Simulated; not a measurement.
# Hg2Cs4Se4, a composed functional: a self-consistent calculation at fixed positions

Program: an electronic-structure code (development build), plane waves with its own PAW datasets. The cell is a slab in vacuum. It was generated, and needn't be a real material.

## Input

Lengths are in Å, energies in eV and positions fractional. Keys for the starting density, mixing and convergence are left out.

```yaml
crystal:
  lattice:
    - [9.269885, 0.0, 0.0]
    - [0.211543, 10.405685, 0.0]
    - [0.0, 0.0, 14.7997]
  atoms:
    - { symbol: Hg, position: [0.320534, 0.503258, 0.195312] }
    - { symbol: Hg, position: [0.948842, 0.0056, 0.046797] }
    - { symbol: Cs, position: [0.368742, 0.825902, 0.009991] }
    - { symbol: Cs, position: [0.54507, 0.171241, 0.071378] }
    - { symbol: Cs, position: [0.739718, 0.671362, 0.158434] }
    - { symbol: Cs, position: [0.909024, 0.344123, 0.234223] }
    - { symbol: Se, position: [0.14104, 0.603144, 0.098405] }
    - { symbol: Se, position: [0.529275, 0.417268, 0.256964] }
    - { symbol: Se, position: [0.513148, 0.915066, 0.249856] }
    - { symbol: Se, position: [0.172416, 0.101394, 0.118867] }
kpoints:
  mp_grid: { grid: [2, 2, 1], shift: [0.5, 0.0, 0.0] }
magnetization:
  spin_polarized: false
scf:
  occupations: { method: fermi_dirac }
  lower_state_search: "off"
hamiltonian:
  pseudopotentials: { kind: paw }
  xc: { exchange: rpw86, correlation: none }
basis:
  ecutwfc: 420
```

## Result

- Free energy: -71936.7139 eV per cell, -7193.6714 eV per atom (its zero depends on the PAW datasets)
- Energy extrapolated to zero smearing: -71936.5296 eV per cell
- Valence electrons: 140
- k-points at the start of the run: 2
- Spin: not polarised

Electrons near each atom are the smooth valence density's integral over a sphere (radii in Å: Hg 1.40, Cs 1.40, Se 1.40). The spheres may overlap, only waves up to 11 Å⁻¹ are summed, and the values aren't ionic charges.

| Atom | Electrons |
|---|---|
| Hg 1 | 18.70 |
| Hg 2 | 18.47 |
| Cs 3 | 6.61 |
| Cs 4 | 6.62 |
| Cs 5 | 6.62 |
| Cs 6 | 6.61 |
| Se 7 | 14.95 |
| Se 8 | 15.06 |
| Se 9 | 14.65 |
| Se 10 | 14.81 |

Long-wave Fourier components of the smooth valence density, as its integral over the cell times exp(-iG·r), in electrons:

| h k l | d, Å | Re | Im |
|---|---|---|---|
| 0 0 1 | 14.800 | 70.4 | -95.4 |
| 0 1 0 | 10.406 | -0.58 | 0.56 |
| 1 0 0 | 9.268 | -10.4 | -24.4 |
| 0 1 1 | 8.512 | 12.1 | 20.5 |
| 0 1 -1 | 8.512 | 19.0 | -11.9 |
| 1 0 1 | 7.855 | 1.87 | 1.19 |
| 1 0 -1 | 7.855 | 32.7 | -38.7 |
| 0 0 2 | 7.400 | -21.1 | -64.2 |
| 1 1 0 | 6.992 | 18.2 | 9.72 |
| 1 -1 0 | 6.852 | 11.0 | 15.6 |
| 1 1 1 | 6.322 | 20.4 | 2.45 |
| 1 1 -1 | 6.322 | 7.74 | 14.3 |
| 1 -1 1 | 6.218 | 19.9 | -1.70 |
| 1 -1 -1 | 6.218 | -3.84 | 14.5 |

This state isn't known to be the ground state.
